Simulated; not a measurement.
# Ba2CoO5NW, r2SCAN: a self-consistent calculation at fixed positions

Program: an electronic-structure code (development build), plane waves with its own PAW datasets. The cell is a crystal's, with a point defect. It was generated, and needn't be a real material.

## Input

Lengths are in Å, energies in eV and positions fractional. Keys for the starting density, mixing and convergence are left out.

```yaml
crystal:
  lattice:
    - [-0.030024, 4.037325, 3.987993]
    - [4.039463, -0.055333, 4.013302]
    - [4.023149, 4.04632, -0.039019]
  atoms:
    - { symbol: Ba, position: [0.23009, 0.256427, 0.263847] }
    - { symbol: Ba, position: [0.746306, 0.762164, 0.741654] }
    - { symbol: Co, position: [0.010408, 0.9975, 0.989266] }
    - { symbol: O, position: [0.734964, 0.256501, 0.258819] }
    - { symbol: O, position: [0.260646, 0.734888, 0.243819] }
    - { symbol: O, position: [0.258868, 0.737407, 0.738315] }
    - { symbol: O, position: [0.733087, 0.270355, 0.733842] }
    - { symbol: O, position: [0.271168, 0.261643, 0.727493] }
    - { symbol: "N", position: [0.746176, 0.718125, 0.269291] }
    - { symbol: W, position: [0.479641, 0.519561, 0.500797] }
kpoints:
  mp_grid: { grid: [4, 4, 4], shift: [0.0, 0.5, 0.0] }
magnetization:
  spin_polarized: false
scf:
  occupations: { method: cold, width: 0.0222 }
  lower_state_search: "off"
hamiltonian:
  pseudopotentials: { kind: paw }
  xc: r2scan
basis:
  ecutwfc: 500
```

## Result

- Free energy: -30692.7912 eV per cell, -3069.2791 eV per atom (its zero depends on the PAW datasets)
- Energy extrapolated to zero smearing: -30692.7912 eV per cell
- Valence electrons: 86
- k-points at the start of the run: 32
- Spin: not polarised

Electrons near each atom are the smooth valence density's integral over a sphere (radii in Å: Ba 1.40, Co 1.39, O 0.95, N 1.02, W 1.40). The spheres may overlap, only waves up to 11 Å⁻¹ are summed, and the values aren't ionic charges.

| Atom | Electrons |
|---|---|
| Ba 1 | 7.42 |
| Ba 2 | 7.41 |
| Co 3 | 16.42 |
| O 4 | 5.70 |
| O 5 | 5.75 |
| O 6 | 5.81 |
| O 7 | 5.72 |
| O 8 | 5.79 |
| N 9 | 4.92 |
| W 10 | 13.56 |

Long-wave Fourier components of the smooth valence density, as its integral over the cell times exp(-iG·r), in electrons:

| h k l | d, Å | Re | Im |
|---|---|---|---|
| 0 1 0 | 4.708 | 1.58 | 0.34 |
| 0 0 1 | 4.683 | 1.21 | 1.91 |
| 1 0 0 | 4.669 | 2.52 | -3.05 |
| 1 1 1 | 4.623 | 3.06 | -0.78 |
| 1 0 1 | 4.069 | 22.1 | -0.43 |
| 0 1 1 | 4.046 | 21.9 | 1.72 |
| 1 1 0 | 4.020 | 24.2 | -0.29 |
| 1 -1 0 | 2.886 | 15.4 | 0.40 |
| 0 1 -1 | 2.883 | 17.8 | -1.00 |
| 1 0 -1 | 2.857 | 17.4 | 0.00 |
| 1 1 2 | 2.853 | 15.3 | -0.61 |
| 1 2 1 | 2.847 | 17.4 | -1.32 |
| 2 1 1 | 2.837 | 17.3 | 0.89 |
| 1 -1 1 | 2.467 | 5.63 | -0.27 |

This state isn't known to be the ground state.
